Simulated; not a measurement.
# Au4Pb2P4, a composed functional: a self-consistent calculation at fixed positions

Program: an electronic-structure code (development build), plane waves with its own PAW datasets. The cell is a slab in vacuum. It was generated, and needn't be a real material.

## Input

Lengths are in Å, energies in eV and positions fractional. Keys for the starting density, mixing and convergence are left out.

```yaml
crystal:
  lattice:
    - [5.884668, 0.0, 0.0]
    - [-0.02098, 11.141088, 0.0]
    - [0.0, 0.0, 19.43360988]
  atoms:
    - { symbol: Au, position: [0.613355, 0.75828, 0.47734298] }
    - { symbol: Au, position: [0.540157, 0.252275, 0.55842921] }
    - { symbol: Au, position: [0.015814, 0.011892, 0.43817155] }
    - { symbol: Au, position: [0.996269, 0.502318, 0.43738657] }
    - { symbol: Pb, position: [0.130184, 0.747754, 0.50772063] }
    - { symbol: Pb, position: [0.041695, 0.243185, 0.51909352] }
    - { symbol: P, position: [0.638337, 0.948857, 0.47299854] }
    - { symbol: P, position: [0.542937, 0.471323, 0.55907471] }
    - { symbol: P, position: [0.54585, 0.053496, 0.56261343] }
    - { symbol: P, position: [0.655793, 0.54175, 0.47205219] }
kpoints:
  mp_grid: { grid: [3, 2, 1], shift: [0.0, 0.0, 0.0] }
magnetization:
  spin_polarized: false
scf:
  occupations: { method: cold, width: 0.2113 }
  lower_state_search: "off"
hamiltonian:
  pseudopotentials: { kind: paw }
  xc:
    exchange: { pbe: { weight: 1.0, kappa: 0.632, mu: 0.2 } }
    correlation: { pbe: { weight: 1.0, beta: 0.0427 } }
efield:
  axis: 3
  dipole_correction: true
basis:
  ecutwfc: 420
```

## Result

- Free energy: -79303.7707 eV per cell, -7930.3771 eV per atom (its zero depends on the PAW datasets)
- Energy extrapolated to zero smearing: -79303.7682 eV per cell
- Valence electrons: 124
- k-points at the start of the run: 4
- Spin: not polarised

Electrons near each atom are the smooth valence density's integral over a sphere (radii in Å: Au 1.40, Pb 1.40, P 1.39). The spheres may overlap, only waves up to 11 Å⁻¹ are summed, and the values aren't ionic charges.

| Atom | Electrons |
|---|---|
| Au 1 | 18.09 |
| Au 2 | 17.98 |
| Au 3 | 17.73 |
| Au 4 | 17.88 |
| Pb 5 | 11.84 |
| Pb 6 | 11.83 |
| P 7 | 4.96 |
| P 8 | 4.64 |
| P 9 | 4.63 |
| P 10 | 5.15 |

Long-wave Fourier components of the smooth valence density, as its integral over the cell times exp(-iG·r), in electrons:

| h k l | d, Å | Re | Im |
|---|---|---|---|
| 0 0 1 | 19.434 | -117 | -5.95 |
| 0 1 0 | 11.141 | 0.80 | -0.82 |
| 0 0 2 | 9.717 | 96.9 | 10.9 |
| 0 1 1 | 9.665 | 10.0 | -0.51 |
| 0 1 -1 | 9.665 | -11.6 | -0.48 |
| 0 1 2 | 7.323 | -19.0 | 4.12 |
| 0 1 -2 | 7.323 | 20.6 | 3.93 |
| 0 0 3 | 6.478 | -69.3 | -13.9 |
| 1 0 0 | 5.885 | 11.2 | 10.7 |
| 1 0 1 | 5.632 | -9.84 | -26.6 |
| 1 0 -1 | 5.632 | -11.0 | 6.69 |
| 0 1 3 | 5.600 | 24.7 | -9.01 |
| 0 1 -3 | 5.600 | -26.3 | -8.46 |
| 0 2 0 | 5.571 | -9.78 | -2.70 |

This state isn't known to be the ground state.
